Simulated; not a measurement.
# I4Tl2Ge2, LDA: a self-consistent calculation at fixed positions

Program: an electronic-structure code (development build), plane waves with its own PAW datasets. The cell is a known structure type with other elements put in, at an estimated volume. It was generated, and needn't be a real material.

## Input

Lengths are in Å, energies in eV and positions fractional. Keys for the starting density, mixing and convergence are left out.

```yaml
crystal:
  lattice:
    - [-4.177254, 4.177254, 3.836663]
    - [4.177254, -4.177254, 3.836663]
    - [4.177254, 4.177254, -3.836663]
  atoms:
    - { symbol: I, position: [0.682, 0.182, 0.864] }
    - { symbol: I, position: [0.182, 0.318, 0.5] }
    - { symbol: I, position: [0.318, 0.818, 0.136] }
    - { symbol: I, position: [0.818, 0.682, 0.5] }
    - { symbol: Tl, position: [0.25, 0.25, 0.0] }
    - { symbol: Tl, position: [0.75, 0.75, 0.0] }
    - { symbol: Ge, position: [0.25, 0.75, 0.5] }
    - { symbol: Ge, position: [0.75, 0.25, 0.5] }
kpoints:
  mp_grid: { grid: [3, 3, 3], shift: [0.5, 0.5, 0.5] }
magnetization:
  spin_polarized: false
scf:
  occupations: { method: fermi_dirac }
  lower_state_search: "off"
hamiltonian:
  pseudopotentials: { kind: paw }
  xc: lda
basis:
  ecutwfc: 420
```

## Result

- Free energy: -60147.9956 eV per cell, -7518.4995 eV per atom (its zero depends on the PAW datasets)
- Energy extrapolated to zero smearing: -60147.9311 eV per cell
- Valence electrons: 122
- k-points at the start of the run: 6
- Spin: not polarised

Electrons near each atom are the smooth valence density's integral over a sphere (radii in Å: I 1.40, Tl 1.40, Ge 1.40). The spheres may overlap, only waves up to 11 Å⁻¹ are summed, and the values aren't ionic charges.

| Atom | Electrons |
|---|---|
| I 1 | 15.04 |
| I 2 | 15.04 |
| I 3 | 15.04 |
| I 4 | 15.04 |
| Tl 5 | 11.14 |
| Tl 6 | 11.14 |
| Ge 7 | 12.59 |
| Ge 8 | 12.59 |

Long-wave Fourier components of the smooth valence density, as its integral over the cell times exp(-iG·r), in electrons:

| h k l | d, Å | Re | Im |
|---|---|---|---|
| 0 0 1 | 5.907 | -13.3 | 0.00 |
| 1 -1 0 | 5.907 | -13.3 | 0.00 |
| 1 -1 1 | 4.177 | 7.18 | 0.00 |
| 1 -1 -1 | 4.177 | 7.18 | 0.00 |
| 1 1 -1 | 3.837 | 9.52 | 0.00 |
| 0 1 1 | 3.359 | 30.4 | 0.00 |
| 0 1 -2 | 3.359 | -30.4 | 0.00 |
| 1 0 1 | 3.359 | -30.4 | 0.00 |
| 1 0 -2 | 3.359 | 30.4 | 0.00 |
| 1 -2 0 | 3.359 | -30.4 | 0.00 |
| 1 -2 1 | 3.359 | 30.4 | 0.00 |
| 2 -1 0 | 3.359 | 30.4 | 0.00 |
| 2 -1 -1 | 3.359 | -30.4 | 0.00 |
| 0 2 -1 | 3.218 | -2.17 | 0.00 |

This state isn't known to be the ground state.
